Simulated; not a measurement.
# Ba4Bi4Zn2, PBE: a self-consistent calculation at fixed positions

Program: an electronic-structure code (development build), plane waves with its own PAW datasets. The cell is a crystal's, with a point defect. It was generated, and needn't be a real material.

## Input

Lengths are in Å, energies in eV and positions fractional. Keys for the starting density, mixing and convergence are left out.

```yaml
crystal:
  lattice:
    - [-0.021119, -0.047806, 7.195927]
    - [7.13237, -3.754714, 3.601172]
    - [7.178503, 3.803934, -3.643849]
  atoms:
    - { symbol: Ba, position: [0.313024, 0.073978, 0.648951] }
    - { symbol: Bi, position: [0.658167, 0.979213, 0.296613] }
    - { symbol: Ba, position: [0.185626, 0.674153, 0.044849] }
    - { symbol: Ba, position: [0.762899, 0.356147, 0.915829] }
    - { symbol: Bi, position: [0.310867, 0.821333, 0.418068] }
    - { symbol: Bi, position: [0.691865, 0.198886, 0.588808] }
    - { symbol: Bi, position: [0.195654, 0.415735, 0.826192] }
    - { symbol: Ba, position: [0.780771, 0.599158, 0.162821] }
    - { symbol: Zn, position: [0.289875, 0.472588, 0.541522] }
    - { symbol: Zn, position: [0.687962, 0.525931, 0.477801] }
kpoints:
  mp_grid: { grid: [4, 3, 3], shift: [0.5, 0.0, 0.5] }
magnetization:
  spin_polarized: false
scf:
  occupations: { method: fermi_dirac }
  lower_state_search: "off"
hamiltonian:
  pseudopotentials: { kind: paw }
  xc: pbe
basis:
  ecutwfc: 420
```

## Result

- Free energy: -80023.7976 eV per cell, -8002.3798 eV per atom (its zero depends on the PAW datasets)
- Energy extrapolated to zero smearing: -80023.6623 eV per cell
- Valence electrons: 124
- k-points at the start of the run: 18
- Spin: not polarised

Electrons near each atom are the smooth valence density's integral over a sphere (radii in Å: Ba 1.40, Bi 1.40, Zn 1.40). The spheres may overlap, only waves up to 11 Å⁻¹ are summed, and the values aren't ionic charges.

| Atom | Electrons |
|---|---|
| Ba 1 | 7.38 |
| Bi 2 | 12.67 |
| Ba 3 | 7.38 |
| Ba 4 | 7.39 |
| Bi 5 | 12.90 |
| Bi 6 | 12.95 |
| Bi 7 | 12.85 |
| Ba 8 | 7.46 |
| Zn 9 | 11.24 |
| Zn 10 | 11.27 |

Long-wave Fourier components of the smooth valence density, as its integral over the cell times exp(-iG·r), in electrons:

| h k l | d, Å | Re | Im |
|---|---|---|---|
| 0 1 1 | 7.155 | 21.5 | -12.2 |
| 0 0 1 | 6.668 | -28.3 | 2.31 |
| 0 1 0 | 6.632 | -18.0 | -3.77 |
| 1 0 -1 | 6.444 | 5.53 | -6.72 |
| 1 1 0 | 6.413 | 2.90 | 7.59 |
| 1 1 -1 | 5.230 | -3.89 | 1.97 |
| 1 0 0 | 5.162 | -15.9 | -0.76 |
| 1 0 -2 | 4.240 | -10.3 | -4.72 |
| 1 2 0 | 4.205 | 11.5 | 2.38 |
| 1 1 1 | 4.187 | -17.6 | 4.18 |
| 1 -1 -1 | 4.185 | 5.27 | -2.46 |
| 0 1 2 | 4.039 | -28.0 | 2.51 |
| 0 2 1 | 4.014 | -14.8 | -2.23 |
| 1 -1 -2 | 3.987 | 6.27 | -7.34 |

This state isn't known to be the ground state.
